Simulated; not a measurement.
# Bi2Cl2F2, r2SCAN: a self-consistent calculation at fixed positions

Program: an electronic-structure code (development build), plane waves with its own PAW datasets. The cell is a known structure type with other elements put in, at an estimated volume. It was generated, and needn't be a real material.

## Input

Lengths are in Å, energies in eV and positions fractional. Keys for the starting density, mixing and convergence are left out.

```yaml
crystal:
  lattice:
    - [4.161674, 0.0, 0.0]
    - [0.0, 4.161674, 0.0]
    - [0.0, 0.0, 7.336349]
  atoms:
    - { symbol: Bi, position: [0.0, 0.5, 0.205] }
    - { symbol: Bi, position: [0.5, 0.0, 0.795] }
    - { symbol: Cl, position: [0.0, 0.5, 0.65] }
    - { symbol: Cl, position: [0.5, 0.0, 0.35] }
    - { symbol: F, position: [0.5, 0.5, 0.0] }
    - { symbol: F, position: [0.0, 0.0, 0.0] }
kpoints:
  mp_grid: { grid: [4, 4, 3], shift: [0.0, 0.0, 0.0] }
magnetization:
  spin_polarized: false
scf:
  occupations: { method: fermi_dirac, width: 0.0192 }
  lower_state_search: "off"
hamiltonian:
  pseudopotentials: { kind: paw }
  xc: r2scan
basis:
  ecutwfc: 500
```

## Result

- Free energy: -28610.2008 eV per cell, -4768.3668 eV per atom (its zero depends on the PAW datasets)
- Energy extrapolated to zero smearing: -28610.1987 eV per cell
- Valence electrons: 58
- k-points at the start of the run: 12
- Spin: not polarised

Electrons near each atom are the smooth valence density's integral over a sphere (radii in Å: Bi 1.40, Cl 1.28, F 0.96). The spheres may overlap, only waves up to 11 Å⁻¹ are summed, and the values aren't ionic charges.

| Atom | Electrons |
|---|---|
| Bi 1 | 12.44 |
| Bi 2 | 12.44 |
| Cl 3 | 6.16 |
| Cl 4 | 6.16 |
| F 5 | 6.68 |
| F 6 | 6.68 |

Long-wave Fourier components of the smooth valence density, as its integral over the cell times exp(-iG·r), in electrons:

| h k l | d, Å | Re | Im |
|---|---|---|---|
| 0 0 1 | 7.336 | 13.4 | 0.00 |
| 0 0 2 | 3.668 | -6.55 | 0.00 |
| 0 1 1 | 3.620 | 0.00 | 10.6 |
| 0 1 -1 | 3.620 | 0.00 | -10.6 |
| 1 0 1 | 3.620 | 0.00 | -10.6 |
| 1 0 -1 | 3.620 | 0.00 | 10.6 |
| 1 1 0 | 2.943 | -11.3 | 0.00 |
| 1 -1 0 | 2.943 | -11.3 | 0.00 |
| 0 1 2 | 2.752 | 0.00 | 13.4 |
| 0 1 -2 | 2.752 | 0.00 | -13.4 |
| 1 0 2 | 2.752 | 0.00 | -13.4 |
| 1 0 -2 | 2.752 | 0.00 | 13.4 |
| 1 1 1 | 2.731 | 10.0 | 0.00 |
| 1 1 -1 | 2.731 | 10.0 | 0.00 |

This state isn't known to be the ground state.
